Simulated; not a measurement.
# PbFe6O8, PBE +U: a self-consistent calculation at fixed positions

Program: an electronic-structure code (development build), plane waves with its own PAW datasets. The cell is a known structure type with other elements put in, at an estimated volume. It was generated, and needn't be a real material.

## Input

Lengths are in Å, energies in eV and positions fractional. Keys for the starting density, mixing and convergence are left out.

```yaml
crystal:
  lattice:
    - [0.0, 4.23700849, 4.23700849]
    - [4.23700849, 0.0, 4.23700849]
    - [4.23700849, 4.23700849, 0.0]
  atoms:
    - { symbol: Pb, position: [0.0, 0.0, 0.0], spin: 0.0 }
    - { symbol: Fe, position: [0.5, 0.0, 0.0], spin: 4.0 }
    - { symbol: Fe, position: [0.5, 0.0, 0.5], spin: -4.0 }
    - { symbol: Fe, position: [0.0, 0.5, 0.5], spin: -4.0 }
    - { symbol: Fe, position: [0.0, 0.5, 0.0], spin: 4.0 }
    - { symbol: Fe, position: [0.5, 0.5, 0.0], spin: -4.0 }
    - { symbol: Fe, position: [0.0, 0.0, 0.5], spin: 4.0 }
    - { symbol: O, position: [0.25, 0.25, 0.25], spin: 0.0 }
    - { symbol: O, position: [0.75, 0.75, 0.75], spin: 0.0 }
    - { symbol: O, position: [0.748, 0.252, 0.252], spin: 0.0 }
    - { symbol: O, position: [0.252, 0.748, 0.252], spin: 0.0 }
    - { symbol: O, position: [0.252, 0.748, 0.748], spin: 0.0 }
    - { symbol: O, position: [0.748, 0.252, 0.748], spin: 0.0 }
    - { symbol: O, position: [0.252, 0.252, 0.748], spin: 0.0 }
    - { symbol: O, position: [0.748, 0.748, 0.252], spin: 0.0 }
kpoints:
  mp_grid: { grid: [4, 4, 4], shift: [0.0, 0.0, 0.0] }
magnetization:
  spin_polarized: true
scf:
  occupations: { method: gaussian, width: 0.1296 }
hamiltonian:
  pseudopotentials: { kind: paw }
  xc: pbe
  hubbard:
    projectors: all-electron-ortho-atomic
    sites: [{ species: Fe, l: d, u: 4.84, j: 0.83 }]
basis:
  ecutwfc: 420
```

## Result

- Free energy: -43312.6566 eV per cell, -2887.5104 eV per atom (its zero depends on the PAW datasets)
- Energy extrapolated to zero smearing: -43312.6566 eV per cell
- Valence electrons: 158
- k-points at the start of the run: 36 (the crystal's symmetry wasn't imposed)
- Spin: collinear
- Total spin moment of the cell: about 0.0 μB

Electrons near each atom are the smooth valence density's integral over a sphere (radii in Å: Pb 1.40, Fe 1.40, O 0.95). The spheres may overlap, only waves up to 11 Å⁻¹ are summed, and the values aren't ionic charges. The spin moments are the program's own, from other spheres that don't overlap.

| Atom | Electrons | Spin moment, μB |
|---|---|---|
| Pb 1 | 12.56 | 0.00 |
| Fe 2 | 15.62 | 3.38 |
| Fe 3 | 15.62 | -3.38 |
| Fe 4 | 15.61 | -3.38 |
| Fe 5 | 15.62 | 3.38 |
| Fe 6 | 15.61 | -3.38 |
| Fe 7 | 15.62 | 3.38 |
| O 8 | 5.76 | 0.00 |
| O 9 | 5.76 | 0.00 |
| O 10 | 5.73 | 0.00 |
| O 11 | 5.74 | 0.00 |
| O 12 | 5.73 | 0.00 |
| O 13 | 5.74 | 0.00 |
| O 14 | 5.73 | 0.00 |
| O 15 | 5.73 | 0.00 |

Long-wave Fourier components of the smooth valence density, as its integral over the cell times exp(-iG·r), in electrons:

| h k l | d, Å | Re | Im |
|---|---|---|---|
| 0 0 1 | 4.893 | 10.1 | 0.00 |
| 0 1 0 | 4.893 | 10.1 | 0.00 |
| 1 0 0 | 4.893 | 10.1 | 0.00 |
| 1 1 1 | 4.893 | 10.2 | 0.00 |
| 0 1 1 | 4.237 | -16.5 | 0.00 |
| 1 0 1 | 4.237 | -16.4 | 0.00 |
| 1 1 0 | 4.237 | -16.5 | 0.00 |
| 1 2 1 | 2.996 | -15.2 | 0.00 |
| 2 1 1 | 2.996 | -15.1 | 0.00 |
| 0 1 -1 | 2.996 | -15.1 | 0.00 |
| 1 0 -1 | 2.996 | -15.2 | 0.00 |
| 1 1 2 | 2.996 | -15.1 | 0.00 |
| 1 -1 0 | 2.996 | -15.1 | 0.00 |
| 1 1 -1 | 2.555 | 6.17 | 0.00 |

This state isn't known to be the ground state.
